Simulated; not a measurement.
# YV2O8K3, a composed functional: a self-consistent calculation at fixed positions

Program: an electronic-structure code (development build), plane waves with its own PAW datasets. The cell matches entry 4331323 of the Crystallography Open Database, at 1.000 times its volume per atom.

## Input

Lengths are in Å, energies in eV and positions fractional. Keys for the starting density, mixing and convergence are left out.

```yaml
crystal:
  lattice:
    - [5.8889, 0.0, 0.0]
    - [-2.94445, 5.09994, 0.0]
    - [0.0, 0.0, 7.6295]
  atoms:
    - { symbol: "Y", position: [0.0, 0.0, 0.5] }
    - { symbol: V, position: [0.6667, 0.3333, 0.7485], spin: 2.0 }
    - { symbol: V, position: [0.3333, 0.6667, 0.2515], spin: 2.0 }
    - { symbol: O, position: [0.6667, 0.3333, 0.9587] }
    - { symbol: O, position: [0.3333, 0.6667, 0.0413] }
    - { symbol: O, position: [0.3504, 0.1752, 0.6735] }
    - { symbol: O, position: [0.8248, 0.1752, 0.6735] }
    - { symbol: O, position: [0.8248, 0.6496, 0.6735] }
    - { symbol: O, position: [0.1752, 0.3504, 0.3265] }
    - { symbol: O, position: [0.1752, 0.8248, 0.3265] }
    - { symbol: O, position: [0.6496, 0.8248, 0.3265] }
    - { symbol: K, position: [0.6667, 0.3333, 0.2931] }
    - { symbol: K, position: [0.3333, 0.6667, 0.7069] }
    - { symbol: K, position: [0.0, 0.0, 0.0] }
kpoints:
  mp_grid: { grid: [4, 4, 3], shift: [0.0, 0.0, 0.0] }
magnetization:
  spin_polarized: true
scf:
  occupations: { method: cold, width: 0.0269 }
hamiltonian:
  pseudopotentials: { kind: paw }
  xc:
    exchange: { pbe: { weight: 1.0, kappa: 0.603, mu: 0.197 } }
    correlation: { pbe: { weight: 1.0, beta: 0.0381 } }
basis:
  ecutwfc: 420
```

## Result

- Free energy: -18815.2116 eV per cell, -1343.9437 eV per atom (its zero depends on the PAW datasets)
- Energy extrapolated to zero smearing: -18815.2116 eV per cell
- Valence electrons: 112
- k-points at the start of the run: 17
- Spin: collinear, with every site's spin moment under 0.01 μB

Electrons near each atom are the smooth valence density's integral over a sphere (radii in Å: Y 1.40, V 1.40, O 0.95, K 1.40). The spheres may overlap, only waves up to 11 Å⁻¹ are summed, and the values aren't ionic charges.

| Atom | Electrons |
|---|---|
| Y 1 | 9.11 |
| V 2 | 15.31 |
| V 3 | 15.31 |
| O 4 | 5.75 |
| O 5 | 5.75 |
| O 6 | 5.75 |
| O 7 | 5.75 |
| O 8 | 5.75 |
| O 9 | 5.75 |
| O 10 | 5.75 |
| O 11 | 5.75 |
| K 12 | 7.86 |
| K 13 | 7.86 |
| K 14 | 7.79 |

Long-wave Fourier components of the smooth valence density, as its integral over the cell times exp(-iG·r), in electrons:

| h k l | d, Å | Re | Im |
|---|---|---|---|
| 0 0 1 | 7.630 | -10.9 | 0.00 |
| 0 1 0 | 5.100 | -4.69 | 0.00 |
| 1 0 0 | 5.100 | -4.69 | 0.00 |
| 1 -1 0 | 5.100 | -4.71 | 0.00 |
| 0 1 1 | 4.240 | 12.4 | 0.00 |
| 0 1 -1 | 4.240 | -23.6 | 0.00 |
| 1 0 1 | 4.240 | -23.6 | 0.00 |
| 1 0 -1 | 4.240 | 12.4 | 0.00 |
| 1 -1 1 | 4.240 | 12.4 | 0.00 |
| 1 -1 -1 | 4.240 | -23.6 | 0.00 |
| 0 0 2 | 3.815 | -25.3 | 0.00 |
| 1 0 2 | 3.055 | 16.6 | 0.00 |
| 1 0 -2 | 3.055 | 18.4 | 0.00 |
| 0 1 2 | 3.055 | 18.4 | 0.00 |

This state isn't known to be the ground state.
